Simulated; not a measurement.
# Si4Bi4, PBE: a self-consistent calculation at fixed positions

Program: an electronic-structure code (development build), plane waves with its own PAW datasets. The cell is a known structure type with other elements put in, at an estimated volume. It was generated, and needn't be a real material.

## Input

Lengths are in Å, energies in eV and positions fractional. Keys for the starting density, mixing and convergence are left out.

```yaml
crystal:
  lattice:
    - [5.521132, 0.0, 0.0]
    - [0.0, 5.521132, 0.0]
    - [0.0, 0.0, 5.521132]
  atoms:
    - { symbol: Si, position: [0.84, 0.84, 0.84] }
    - { symbol: Si, position: [0.66, 0.16, 0.34] }
    - { symbol: Si, position: [0.34, 0.66, 0.16] }
    - { symbol: Si, position: [0.16, 0.34, 0.66] }
    - { symbol: Bi, position: [0.14, 0.14, 0.14] }
    - { symbol: Bi, position: [0.36, 0.86, 0.64] }
    - { symbol: Bi, position: [0.64, 0.36, 0.86] }
    - { symbol: Bi, position: [0.86, 0.64, 0.36] }
kpoints:
  mp_grid: { grid: [3, 3, 3], shift: [0.5, 0.5, 0.5] }
magnetization:
  spin_polarized: false
scf:
  occupations: { method: cold, width: 0.0771 }
  lower_state_search: "off"
hamiltonian:
  pseudopotentials: { kind: paw }
  xc: pbe
basis:
  ecutwfc: 420
```

## Result

- Free energy: -52123.2518 eV per cell, -6515.4065 eV per atom (its zero depends on the PAW datasets)
- Energy extrapolated to zero smearing: -52123.2429 eV per cell
- Valence electrons: 76
- k-points at the start of the run: 4
- Spin: not polarised

Electrons near each atom are the smooth valence density's integral over a sphere (radii in Å: Si 1.40, Bi 1.40). The spheres may overlap, only waves up to 11 Å⁻¹ are summed, and the values aren't ionic charges.

| Atom | Electrons |
|---|---|
| Si 1 | 3.13 |
| Si 2 | 3.13 |
| Si 3 | 3.13 |
| Si 4 | 3.13 |
| Bi 5 | 12.92 |
| Bi 6 | 12.92 |
| Bi 7 | 12.92 |
| Bi 8 | 12.92 |

Long-wave Fourier components of the smooth valence density, as its integral over the cell times exp(-iG·r), in electrons:

| h k l | d, Å | Re | Im |
|---|---|---|---|
| 0 1 1 | 3.904 | 0.00 | -16.2 |
| 0 1 -1 | 3.904 | 0.00 | -16.2 |
| 1 0 1 | 3.904 | 0.00 | -16.2 |
| 1 0 -1 | 3.904 | 0.00 | 16.2 |
| 1 1 0 | 3.904 | 0.00 | -16.2 |
| 1 -1 0 | 3.904 | 0.00 | -16.2 |
| 1 1 1 | 3.188 | 9.39 | 12.4 |
| 1 1 -1 | 3.188 | 9.39 | -12.4 |
| 1 -1 1 | 3.188 | 9.39 | -12.4 |
| 1 -1 -1 | 3.188 | 9.39 | 12.4 |
| 0 0 2 | 2.761 | -6.73 | 0.00 |
| 0 2 0 | 2.761 | -6.73 | 0.00 |
| 2 0 0 | 2.761 | -6.73 | 0.00 |
| 0 1 2 | 2.469 | 0.00 | -14.6 |

This state isn't known to be the ground state.
